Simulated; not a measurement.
# O4F4Sb4, r2SCAN: a self-consistent calculation at fixed positions

Program: an electronic-structure code (development build), plane waves with its own PAW datasets. The cell is a slab in vacuum. It was generated, and needn't be a real material.

## Input

Lengths are in Å, energies in eV and positions fractional. Keys for the starting density, mixing and convergence are left out.

```yaml
crystal:
  lattice:
    - [4.19394, 0.0, 0.0]
    - [-0.358068, -9.033994, 0.0]
    - [0.0, 0.0, 22.19385027]
  atoms:
    - { symbol: O, position: [0.747946, 0.04873, 0.58704122] }
    - { symbol: O, position: [0.248643, 0.439806, 0.45908523] }
    - { symbol: O, position: [0.758858, 0.555033, 0.41447215] }
    - { symbol: O, position: [0.250448, 0.941478, 0.54119668] }
    - { symbol: F, position: [0.252126, 0.261925, 0.57467815] }
    - { symbol: F, position: [0.749559, 0.232579, 0.44932956] }
    - { symbol: F, position: [0.256411, 0.768693, 0.42632295] }
    - { symbol: F, position: [0.750531, 0.729913, 0.55127173] }
    - { symbol: Sb, position: [0.256524, 0.063869, 0.61701102] }
    - { symbol: Sb, position: [0.748108, 0.426438, 0.49182095] }
    - { symbol: Sb, position: [0.252517, 0.56823, 0.38298898] }
    - { symbol: Sb, position: [0.740849, 0.927404, 0.50927464] }
kpoints:
  mp_grid: { grid: [4, 2, 1], shift: [0.0, 0.5, 0.0] }
magnetization:
  spin_polarized: false
scf:
  occupations: { method: fermi_dirac }
  lower_state_search: "off"
hamiltonian:
  pseudopotentials: { kind: paw }
  xc: r2scan
efield:
  axis: 3
  dipole_correction: true
basis:
  ecutwfc: 500
```

## Result

- Free energy: -31509.6007 eV per cell, -2625.8001 eV per atom (its zero depends on the PAW datasets)
- Energy extrapolated to zero smearing: -31509.6007 eV per cell
- Valence electrons: 112
- k-points at the start of the run: 4
- Spin: not polarised

Electrons near each atom are the smooth valence density's integral over a sphere (radii in Å: O 0.95, F 0.96, Sb 1.40). The spheres may overlap, only waves up to 11 Å⁻¹ are summed, and the values aren't ionic charges.

| Atom | Electrons |
|---|---|
| O 1 | 5.73 |
| O 2 | 5.71 |
| O 3 | 5.71 |
| O 4 | 5.73 |
| F 5 | 6.71 |
| F 6 | 6.72 |
| F 7 | 6.69 |
| F 8 | 6.71 |
| Sb 9 | 13.10 |
| Sb 10 | 13.03 |
| Sb 11 | 13.03 |
| Sb 12 | 13.03 |

Long-wave Fourier components of the smooth valence density, as its integral over the cell times exp(-iG·r), in electrons:

| h k l | d, Å | Re | Im |
|---|---|---|---|
| 0 0 1 | 22.194 | -99.1 | 0.23 |
| 0 0 2 | 11.097 | 66.3 | -0.36 |
| 0 1 0 | 9.034 | 0.47 | 0.40 |
| 0 1 1 | 8.367 | 8.96 | 25.0 |
| 0 1 -1 | 8.367 | -9.67 | -25.6 |
| 0 0 3 | 7.398 | -28.2 | 0.34 |
| 0 1 2 | 7.006 | -13.1 | -39.2 |
| 0 1 -2 | 7.006 | 13.2 | 39.3 |
| 0 1 3 | 5.724 | 9.36 | 37.3 |
| 0 1 -3 | 5.724 | -8.86 | -36.9 |
| 0 0 4 | 5.548 | -0.86 | -0.19 |
| 0 1 4 | 4.728 | 0.46 | -23.3 |
| 0 1 -4 | 4.728 | -1.38 | 22.5 |
| 0 2 0 | 4.517 | 20.4 | 1.39 |

This state isn't known to be the ground state.
